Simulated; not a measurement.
# Si2Tm2Cu2, PBE: a self-consistent calculation at fixed positions

Program: an electronic-structure code (development build), plane waves with its own PAW datasets. The cell matches entry 1542220 of the Crystallography Open Database, at 1.009 times its volume per atom.

## Input

Lengths are in Å, energies in eV and positions fractional. Keys for the starting density, mixing and convergence are left out.

```yaml
crystal:
  lattice:
    - [4.14684745, 0.0, 0.0]
    - [-2.07342373, 3.59127622, 0.0]
    - [0.0, 0.0, 7.19428881]
  atoms:
    - { symbol: Si, position: [0.3333, 0.6667, 0.75] }
    - { symbol: Si, position: [0.6666, 0.3333, 0.25] }
    - { symbol: Tm, position: [0.0, 0.0, 0.0] }
    - { symbol: Tm, position: [0.0, 0.0, 0.5] }
    - { symbol: Cu, position: [0.3333, 0.6667, 0.25] }
    - { symbol: Cu, position: [0.6666, 0.3333, 0.75] }
kpoints:
  mp_grid: { grid: [5, 5, 3], shift: [0.0, 0.0, 0.5] }
magnetization:
  spin_polarized: true
scf:
  occupations: { method: fermi_dirac, width: 0.1148 }
hamiltonian:
  pseudopotentials: { kind: paw }
  xc: pbe
basis:
  ecutwfc: 420
```

## Result

- Free energy: -40348.5759 eV per cell, -6724.7627 eV per atom (its zero depends on the PAW datasets)
- Energy extrapolated to zero smearing: -40348.2908 eV per cell
- Valence electrons: 92
- k-points at the start of the run: 18
- Spin: collinear
- Total spin moment of the cell: about 3.1 μB

Electrons near each atom are the smooth valence density's integral over a sphere (radii in Å: Si 1.40, Tm 1.40, Cu 1.40). The spheres may overlap, only waves up to 11 Å⁻¹ are summed, and the values aren't ionic charges. The spin moments are the program's own, from other spheres that don't overlap.

| Atom | Electrons | Spin moment, μB |
|---|---|---|
| Si 1 | 3.48 | 0.01 |
| Si 2 | 3.48 | 0.01 |
| Tm 3 | 20.89 | 1.49 |
| Tm 4 | 20.89 | 1.49 |
| Cu 5 | 18.84 | 0.02 |
| Cu 6 | 18.84 | 0.02 |

Long-wave Fourier components of the smooth valence density, as its integral over the cell times exp(-iG·r), in electrons:

| h k l | d, Å | Re | Im |
|---|---|---|---|
| 0 0 2 | 3.597 | -0.13 | 0.00 |
| 0 1 0 | 3.591 | 17.2 | 0.00 |
| 1 0 0 | 3.591 | 17.2 | -0.01 |
| 1 -1 0 | 3.591 | 17.2 | -0.01 |
| 0 1 1 | 3.213 | 23.7 | 0.00 |
| 0 1 -1 | 3.213 | -23.7 | 0.00 |
| 1 0 1 | 3.213 | -23.7 | -0.01 |
| 1 0 -1 | 3.213 | 23.7 | 0.01 |
| 1 -1 1 | 3.213 | 23.7 | 0.01 |
| 1 -1 -1 | 3.213 | -23.7 | -0.01 |
| 0 1 2 | 2.542 | 42.2 | 0.00 |
| 0 1 -2 | 2.542 | 42.2 | 0.00 |
| 1 0 2 | 2.542 | 42.2 | 0.00 |
| 1 0 -2 | 2.542 | 42.2 | 0.00 |

This state isn't known to be the ground state. An open f shell has many self-consistent states, and a run often ends in a higher one.
